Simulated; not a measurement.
# WSr2S6Co, a composed functional: a self-consistent calculation at fixed positions

Program: an electronic-structure code (development build), plane waves with its own PAW datasets. The cell is a known structure type with other elements put in, at an estimated volume. It was generated, and needn't be a real material.

## Input

Lengths are in Å, energies in eV and positions fractional. Keys for the starting density, mixing and convergence are left out.

```yaml
crystal:
  lattice:
    - [0.0, 4.596231, 4.596231]
    - [4.596231, 0.0, 4.596231]
    - [4.596231, 4.596231, 0.0]
  atoms:
    - { symbol: W, position: [0.0, 0.0, 0.0] }
    - { symbol: Sr, position: [0.25, 0.25, 0.25] }
    - { symbol: Sr, position: [0.75, 0.75, 0.75] }
    - { symbol: S, position: [0.75, 0.25, 0.25] }
    - { symbol: S, position: [0.25, 0.75, 0.25] }
    - { symbol: S, position: [0.25, 0.75, 0.75] }
    - { symbol: S, position: [0.75, 0.25, 0.75] }
    - { symbol: S, position: [0.25, 0.25, 0.75] }
    - { symbol: S, position: [0.75, 0.75, 0.25] }
    - { symbol: Co, position: [0.5, 0.5, 0.5] }
kpoints:
  mp_grid: { grid: [4, 4, 4], shift: [0.0, 0.0, 0.0] }
magnetization:
  spin_polarized: false
scf:
  occupations: { method: fermi_dirac }
  lower_state_search: "off"
hamiltonian:
  pseudopotentials: { kind: paw }
  xc: { exchange: pbe, correlation: lda }
basis:
  ecutwfc: 420
```

## Result

- Free energy: -28321.0424 eV per cell, -2832.1042 eV per atom (its zero depends on the PAW datasets)
- Energy extrapolated to zero smearing: -28320.9795 eV per cell
- Valence electrons: 87
- k-points at the start of the run: 8
- Spin: not polarised

Electrons near each atom are the smooth valence density's integral over a sphere (radii in Å: W 1.40, Sr 1.40, S 1.32, Co 1.39). The spheres may overlap, only waves up to 11 Å⁻¹ are summed, and the values aren't ionic charges.

| Atom | Electrons |
|---|---|
| W 1 | 12.82 |
| Sr 2 | 7.98 |
| Sr 3 | 7.98 |
| S 4 | 5.59 |
| S 5 | 5.59 |
| S 6 | 5.59 |
| S 7 | 5.59 |
| S 8 | 5.59 |
| S 9 | 5.59 |
| Co 10 | 16.96 |

Long-wave Fourier components of the smooth valence density, as its integral over the cell times exp(-iG·r), in electrons:

| h k l | d, Å | Re | Im |
|---|---|---|---|
| 0 0 1 | 5.307 | -4.17 | 0.00 |
| 0 1 0 | 5.307 | -4.17 | 0.00 |
| 1 0 0 | 5.307 | -4.17 | 0.00 |
| 1 1 1 | 5.307 | -4.17 | 0.00 |
| 0 1 1 | 4.596 | 20.1 | 0.00 |
| 1 0 1 | 4.596 | 20.1 | 0.00 |
| 1 1 0 | 4.596 | 20.1 | 0.00 |
| 0 1 -1 | 3.250 | 24.8 | 0.00 |
| 1 0 -1 | 3.250 | 24.8 | 0.00 |
| 1 1 2 | 3.250 | 24.8 | 0.00 |
| 1 2 1 | 3.250 | 24.8 | 0.00 |
| 1 -1 0 | 3.250 | 24.8 | 0.00 |
| 2 1 1 | 3.250 | 24.8 | 0.00 |
| 0 1 2 | 2.772 | -5.51 | 0.00 |

This state isn't known to be the ground state.
